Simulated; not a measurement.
# Ni4Sc4, PBE: a self-consistent calculation at fixed positions

Program: an electronic-structure code (development build), plane waves with its own PAW datasets. The cell is strained, with displaced atoms. It was generated, and needn't be a real material.

## Input

Lengths are in Å, energies in eV and positions fractional. Keys for the starting density, mixing and convergence are left out.

```yaml
crystal:
  lattice:
    - [6.296858, -0.078494, -0.074072]
    - [-0.078494, 6.424926, 0.227948]
    - [-0.037036, 0.113974, 3.030484]
  atoms:
    - { symbol: Ni, position: [0.062511, 0.025054, 0.082234] }
    - { symbol: Ni, position: [0.022693, 0.497561, 0.943825] }
    - { symbol: Ni, position: [0.481218, 0.043519, 0.063125] }
    - { symbol: Ni, position: [0.497745, 0.459707, 0.050396] }
    - { symbol: Sc, position: [0.253334, 0.26085, 0.570095] }
    - { symbol: Sc, position: [0.218556, 0.718145, 0.471722] }
    - { symbol: Sc, position: [0.731574, 0.227675, 0.429958] }
    - { symbol: Sc, position: [0.706578, 0.74764, 0.506698] }
kpoints:
  mp_grid: { grid: [3, 3, 6], shift: [0.0, 0.5, 0.5] }
magnetization:
  spin_polarized: false
scf:
  occupations: { method: cold, width: 0.2331 }
  lower_state_search: "off"
hamiltonian:
  pseudopotentials: { kind: paw }
  xc: pbe
basis:
  ecutwfc: 420
```

## Result

- Free energy: -31903.8928 eV per cell, -3987.9866 eV per atom (its zero depends on the PAW datasets)
- Energy extrapolated to zero smearing: -31903.8784 eV per cell
- Valence electrons: 116
- k-points at the start of the run: 27
- Spin: not polarised

Electrons near each atom are the smooth valence density's integral over a sphere (radii in Å: Ni 1.38, Sc 1.40). The spheres may overlap, only waves up to 11 Å⁻¹ are summed, and the values aren't ionic charges.

| Atom | Electrons |
|---|---|
| Ni 1 | 17.72 |
| Ni 2 | 17.78 |
| Ni 3 | 17.89 |
| Ni 4 | 17.88 |
| Sc 5 | 10.18 |
| Sc 6 | 9.89 |
| Sc 7 | 9.91 |
| Sc 8 | 9.58 |

Long-wave Fourier components of the smooth valence density, as the integral over the cell of the density times exp(-iG·r), in electrons:

| h k l | d, Å | Re | Im |
|---|---|---|---|
| 0 1 0 | 6.410 | -1.65 | -11.8 |
| 1 0 0 | 6.294 | -3.33 | -11.3 |
| 1 -1 0 | 4.545 | 0.22 | -8.26 |
| 1 1 0 | 4.440 | -3.11 | 4.11 |
| 0 2 0 | 3.205 | 25.8 | -8.23 |
| 2 0 0 | 3.147 | 26.0 | -17.5 |
| 0 0 1 | 3.024 | 26.2 | -12.5 |
| 1 -2 0 | 2.884 | 5.21 | -5.07 |
| 2 -1 0 | 2.852 | -6.78 | 4.57 |
| 1 2 0 | 2.830 | 1.40 | -11.5 |
| 0 1 1 | 2.815 | -3.13 | -21.6 |
| 2 1 0 | 2.799 | 0.52 | -9.71 |
| 1 0 -1 | 2.750 | -1.84 | -15.1 |
| 1 0 1 | 2.702 | 0.60 | 0.05 |

This state isn't known to be the ground state. Spin polarisation was switched off, and a magnetic state may lie much lower.
